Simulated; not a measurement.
# Nd2Cu2Ga6, PBE: a self-consistent calculation at fixed positions

Program: an electronic-structure code (development build), plane waves with its own PAW datasets. The cell matches entry 4344619 of the Crystallography Open Database, at 0.963 times its volume per atom.

## Input

Lengths are in Å, energies in eV and positions fractional. Keys for the starting density, mixing and convergence are left out.

```yaml
crystal:
  lattice:
    - [0.0, 0.0, 10.31814271]
    - [4.16655865, 0.0, 0.0]
    - [0.0, 4.16655865, 0.0]
  atoms:
    - { symbol: Nd, position: [0.0691, 0.5, 0.5], spin: 3.0 }
    - { symbol: Nd, position: [0.5691, 0.0, 0.0], spin: -3.0 }
    - { symbol: Cu, position: [0.1845, 0.0, 0.0], spin: 1.0 }
    - { symbol: Cu, position: [0.6845, 0.5, 0.5], spin: -1.0 }
    - { symbol: Ga, position: [0.4572, 0.5, 0.5], spin: 0.0 }
    - { symbol: Ga, position: [0.9572, 0.0, 0.0], spin: 0.0 }
    - { symbol: Ga, position: [0.3195, 0.0, 0.5], spin: 0.0 }
    - { symbol: Ga, position: [0.8195, 0.5, 0.0], spin: 0.0 }
    - { symbol: Ga, position: [0.3195, 0.5, 0.0], spin: 0.0 }
    - { symbol: Ga, position: [0.8195, 0.0, 0.5], spin: 0.0 }
kpoints:
  mp_grid: { grid: [2, 4, 4], shift: [0.0, 0.5, 0.5] }
magnetization:
  spin_polarized: true
scf:
  occupations: { method: fermi_dirac, width: 0.0816 }
hamiltonian:
  pseudopotentials: { kind: paw }
  xc: pbe
basis:
  ecutwfc: 420
```

## Result

- Free energy: -50614.9789 eV per cell, -5061.4979 eV per atom (its zero depends on the PAW datasets)
- Energy extrapolated to zero smearing: -50614.8861 eV per cell
- Valence electrons: 144
- k-points at the start of the run: 16 (the crystal's symmetry wasn't imposed)
- Spin: collinear
- Total spin moment of the cell: about 0.0 μB

Electrons near each atom are the smooth valence density's integral over a sphere (radii in Å: Nd 1.40, Cu 1.40, Ga 1.40). The spheres may overlap, only waves up to 11 Å⁻¹ are summed, and the values aren't ionic charges. The spin moments are the program's own, from other spheres that don't overlap.

| Atom | Electrons | Spin moment, μB |
|---|---|---|
| Nd 1 | 11.53 | 3.25 |
| Nd 2 | 11.53 | -3.25 |
| Cu 3 | 18.89 | 0.00 |
| Cu 4 | 18.89 | 0.00 |
| Ga 5 | 12.49 | 0.00 |
| Ga 6 | 12.49 | 0.00 |
| Ga 7 | 12.31 | 0.00 |
| Ga 8 | 12.31 | 0.00 |
| Ga 9 | 12.31 | 0.00 |
| Ga 10 | 12.31 | 0.00 |

Long-wave Fourier components of the smooth valence density, as the integral over the cell of the density times exp(-iG·r), in electrons:

| h k l | d, Å | Re | Im |
|---|---|---|---|
| 2 0 0 | 5.159 | -19.4 | 4.77 |
| 1 0 1 | 3.864 | 17.1 | -16.8 |
| 1 0 -1 | 3.864 | 17.1 | -16.8 |
| 1 1 0 | 3.864 | 17.1 | -16.8 |
| 1 -1 0 | 3.864 | 17.1 | -16.8 |
| 0 1 1 | 2.946 | 23.5 | 0.00 |
| 0 1 -1 | 2.946 | 23.5 | 0.00 |
| 3 0 1 | 2.652 | -17.1 | 31.9 |
| 3 0 -1 | 2.652 | -17.1 | 31.9 |
| 3 1 0 | 2.652 | -17.1 | 31.9 |
| 3 -1 0 | 2.652 | -17.1 | 31.9 |
| 4 0 0 | 2.579 | -1.68 | -1.56 |
| 2 1 1 | 2.558 | 23.9 | -44.4 |
| 2 1 -1 | 2.558 | 23.9 | -44.4 |

This state isn't known to be the ground state. An open f shell has many self-consistent states, and a run often ends in a higher one.
